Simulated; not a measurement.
# TaNi3, r2SCANh: a self-consistent calculation at fixed positions

Program: an electronic-structure code (development build), plane waves with its own PAW datasets. The cell is a known structure type with other elements put in, at an estimated volume. It was generated, and needn't be a real material.

## Input

Lengths are in Å, energies in eV and positions fractional. Keys for the starting density, mixing and convergence are left out.

```yaml
crystal:
  lattice:
    - [3.59772921, 0.0, 0.0]
    - [0.0, 3.59772921, 0.0]
    - [0.0, 0.0, 3.59772921]
  atoms:
    - { symbol: Ta, position: [0.0, 0.0, 0.0], spin: 0.0 }
    - { symbol: Ni, position: [0.0, 0.5, 0.5], spin: 2.0 }
    - { symbol: Ni, position: [0.5, 0.0, 0.5], spin: 2.0 }
    - { symbol: Ni, position: [0.5, 0.5, 0.0], spin: 2.0 }
kpoints:
  mp_grid: { grid: [5, 5, 5], shift: [0, 0, 0] }
magnetization:
  spin_polarized: true
scf:
  occupations: { method: methfessel_paxton, width: 0.031 }
hamiltonian:
  pseudopotentials: { kind: paw }
  xc: r2scanh
basis:
  ecutwfc: 500
```

## Result

- Free energy: -27475.0487 eV per cell, -6868.7622 eV per atom (its zero depends on the PAW datasets)
- Energy extrapolated to zero smearing: -27475.0487 eV per cell
- Valence electrons: 67
- k-points at the start of the run: 10
- Spin: collinear
- Total spin moment of the cell: about 1.0 μB

Electrons near each atom are the smooth valence density's integral over a sphere (radii in Å: Ta 1.40, Ni 1.38). The spheres may overlap, only waves up to 11 Å⁻¹ are summed, and the values aren't ionic charges. The spin moments are the program's own, from other spheres that don't overlap.

| Atom | Electrons | Spin moment, μB |
|---|---|---|
| Ta 1 | 11.50 | 0.23 |
| Ni 2 | 18.21 | 0.25 |
| Ni 3 | 18.21 | 0.10 |
| Ni 4 | 18.21 | 0.25 |

Long-wave Fourier components of the smooth valence density, as the integral over the cell of the density times exp(-iG·r), in electrons:

| h k l | d, Å | Re | Im |
|---|---|---|---|
| 0 0 1 | 3.598 | -6.87 | 0.00 |
| 0 1 0 | 3.598 | -6.90 | 0.00 |
| 1 0 0 | 3.598 | -6.87 | 0.00 |
| 0 1 1 | 2.544 | -7.27 | 0.00 |
| 0 1 -1 | 2.544 | -7.27 | 0.00 |
| 1 0 1 | 2.544 | -7.25 | 0.00 |
| 1 0 -1 | 2.544 | -7.25 | 0.00 |
| 1 1 0 | 2.544 | -7.27 | 0.00 |
| 1 -1 0 | 2.544 | -7.27 | 0.00 |
| 1 1 1 | 2.077 | 36.0 | 0.00 |
| 1 1 -1 | 2.077 | 36.0 | 0.00 |
| 1 -1 1 | 2.077 | 36.0 | 0.00 |
| 1 -1 -1 | 2.077 | 36.0 | 0.00 |
| 0 0 2 | 1.799 | 31.2 | 0.00 |

This state isn't known to be the ground state.
